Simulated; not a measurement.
# BiNaF6, PBE: a self-consistent calculation at fixed positions

Program: an electronic-structure code (development build), plane waves with its own PAW datasets. The cell is strained, with displaced atoms. It was generated, and needn't be a real material.

## Input

Lengths are in Å, energies in eV and positions fractional. Keys for the starting density, mixing and convergence are left out.

```yaml
crystal:
  lattice:
    - [5.679217, 0.06444, -0.044628]
    - [-2.783802, 4.849478, 0.050806]
    - [-0.078448, -3.224057, 5.00826]
  atoms:
    - { symbol: Bi, position: [0.00613, 0.007692, 0.011979] }
    - { symbol: Na, position: [0.487463, 0.948385, 0.475419] }
    - { symbol: F, position: [0.386046, 0.221541, 0.226587] }
    - { symbol: F, position: [0.074195, 0.483382, 0.250915] }
    - { symbol: F, position: [0.831455, 0.857005, 0.211473] }
    - { symbol: F, position: [0.581033, 0.758691, 0.748026] }
    - { symbol: F, position: [0.96644, 0.598089, 0.786666] }
    - { symbol: F, position: [0.193834, 0.162496, 0.748785] }
kpoints:
  mp_grid: { grid: [4, 5, 4], shift: [0.5, 0.5, 0.5] }
magnetization:
  spin_polarized: false
scf:
  occupations: { method: fermi_dirac }
  lower_state_search: "off"
hamiltonian:
  pseudopotentials: { kind: paw }
  xc: pbe
basis:
  ecutwfc: 420
```

## Result

- Free energy: -18732.2042 eV per cell, -2341.5255 eV per atom (its zero depends on the PAW datasets)
- Energy extrapolated to zero smearing: -18732.2042 eV per cell
- Valence electrons: 66
- k-points at the start of the run: 40
- Spin: not polarised

Electrons near each atom are the smooth valence density's integral over a sphere (radii in Å: Bi 1.40, Na 1.40, F 0.96). The spheres may overlap, only waves up to 11 Å⁻¹ are summed, and the values aren't ionic charges.

| Atom | Electrons |
|---|---|
| Bi 1 | 13.47 |
| Na 2 | 8.18 |
| F 3 | 6.72 |
| F 4 | 6.64 |
| F 5 | 6.80 |
| F 6 | 6.61 |
| F 7 | 6.71 |
| F 8 | 6.60 |

Long-wave Fourier components of the smooth valence density, as the integral over the cell of the density times exp(-iG·r), in electrons:

| h k l | d, Å | Re | Im |
|---|---|---|---|
| 0 0 1 | 5.027 | 7.29 | -1.82 |
| 1 0 0 | 4.698 | 10.1 | -4.12 |
| 1 -1 0 | 4.652 | 12.3 | 0.75 |
| 0 1 -1 | 4.627 | 9.71 | 0.00 |
| 1 0 -1 | 4.158 | 18.8 | 2.08 |
| 0 1 0 | 4.120 | 14.1 | 4.48 |
| 1 -1 1 | 4.048 | 17.1 | -2.03 |
| 1 -1 -1 | 3.008 | 15.4 | -4.19 |
| 1 0 1 | 2.989 | 15.3 | 0.44 |
| 0 1 -2 | 2.966 | 17.4 | 3.16 |
| 1 1 -1 | 2.851 | -5.03 | 3.62 |
| 2 -1 0 | 2.839 | 1.64 | -2.90 |
| 1 -2 1 | 2.796 | 3.04 | -5.82 |
| 1 0 -2 | 2.586 | -4.97 | 2.77 |

This state isn't known to be the ground state.
